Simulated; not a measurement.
# YBr6LiCs2, PBE: a self-consistent calculation at fixed positions

Program: an electronic-structure code (development build), plane waves with its own PAW datasets. The cell is a known structure type with other elements put in, at an estimated volume. It was generated, and needn't be a real material.

## Input

Lengths are in Å, energies in eV and positions fractional. Keys for the starting density, mixing and convergence are left out.

```yaml
crystal:
  lattice:
    - [0.0, 5.343039, 5.343039]
    - [5.343039, 0.0, 5.343039]
    - [5.343039, 5.343039, 0.0]
  atoms:
    - { symbol: "Y", position: [0.0, 0.0, 0.0] }
    - { symbol: Br, position: [0.74954, 0.25046, 0.25046] }
    - { symbol: Br, position: [0.25046, 0.74954, 0.25046] }
    - { symbol: Br, position: [0.25046, 0.74954, 0.74954] }
    - { symbol: Br, position: [0.74954, 0.25046, 0.74954] }
    - { symbol: Br, position: [0.25046, 0.25046, 0.74954] }
    - { symbol: Br, position: [0.74954, 0.74954, 0.25046] }
    - { symbol: Li, position: [0.5, 0.5, 0.5] }
    - { symbol: Cs, position: [0.25, 0.25, 0.25] }
    - { symbol: Cs, position: [0.75, 0.75, 0.75] }
kpoints:
  mp_grid: { grid: [3, 3, 3], shift: [0.0, 0.0, 0.0] }
magnetization:
  spin_polarized: false
scf:
  occupations: { method: gaussian, width: 0.0214 }
  lower_state_search: "off"
hamiltonian:
  pseudopotentials: { kind: paw }
  xc: pbe
basis:
  ecutwfc: 420
```

## Result

- Free energy: -32111.8969 eV per cell, -3211.1897 eV per atom (its zero depends on the PAW datasets)
- Energy extrapolated to zero smearing: -32111.8969 eV per cell
- Valence electrons: 74
- k-points at the start of the run: 4
- Spin: not polarised

Electrons near each atom are the smooth valence density's integral over a sphere (radii in Å: Y 1.40, Br 1.40, Li 1.40, Cs 1.40). The spheres may overlap, only waves up to 11 Å⁻¹ are summed, and the values aren't ionic charges.

| Atom | Electrons |
|---|---|
| Y 1 | 8.99 |
| Br 2 | 6.17 |
| Br 3 | 6.17 |
| Br 4 | 6.17 |
| Br 5 | 6.17 |
| Br 6 | 6.17 |
| Br 7 | 6.17 |
| Li 8 | 2.62 |
| Cs 9 | 6.69 |
| Cs 10 | 6.69 |

Long-wave Fourier components of the smooth valence density, as the integral over the cell of the density times exp(-iG·r), in electrons:

| h k l | d, Å | Re | Im |
|---|---|---|---|
| 0 0 1 | 6.170 | 6.21 | 0.00 |
| 0 1 0 | 6.170 | 6.21 | 0.00 |
| 1 0 0 | 6.170 | 6.21 | 0.00 |
| 1 1 1 | 6.170 | 6.21 | 0.00 |
| 0 1 1 | 5.343 | 9.10 | 0.00 |
| 1 0 1 | 5.343 | 9.10 | 0.00 |
| 1 1 0 | 5.343 | 9.10 | 0.00 |
| 0 1 -1 | 3.778 | 9.06 | 0.00 |
| 1 0 -1 | 3.778 | 9.06 | 0.00 |
| 1 1 2 | 3.778 | 9.06 | 0.00 |
| 1 2 1 | 3.778 | 9.06 | 0.00 |
| 1 -1 0 | 3.778 | 9.06 | 0.00 |
| 2 1 1 | 3.778 | 9.06 | 0.00 |
| 0 1 2 | 3.222 | 3.78 | 0.00 |

This state isn't known to be the ground state.
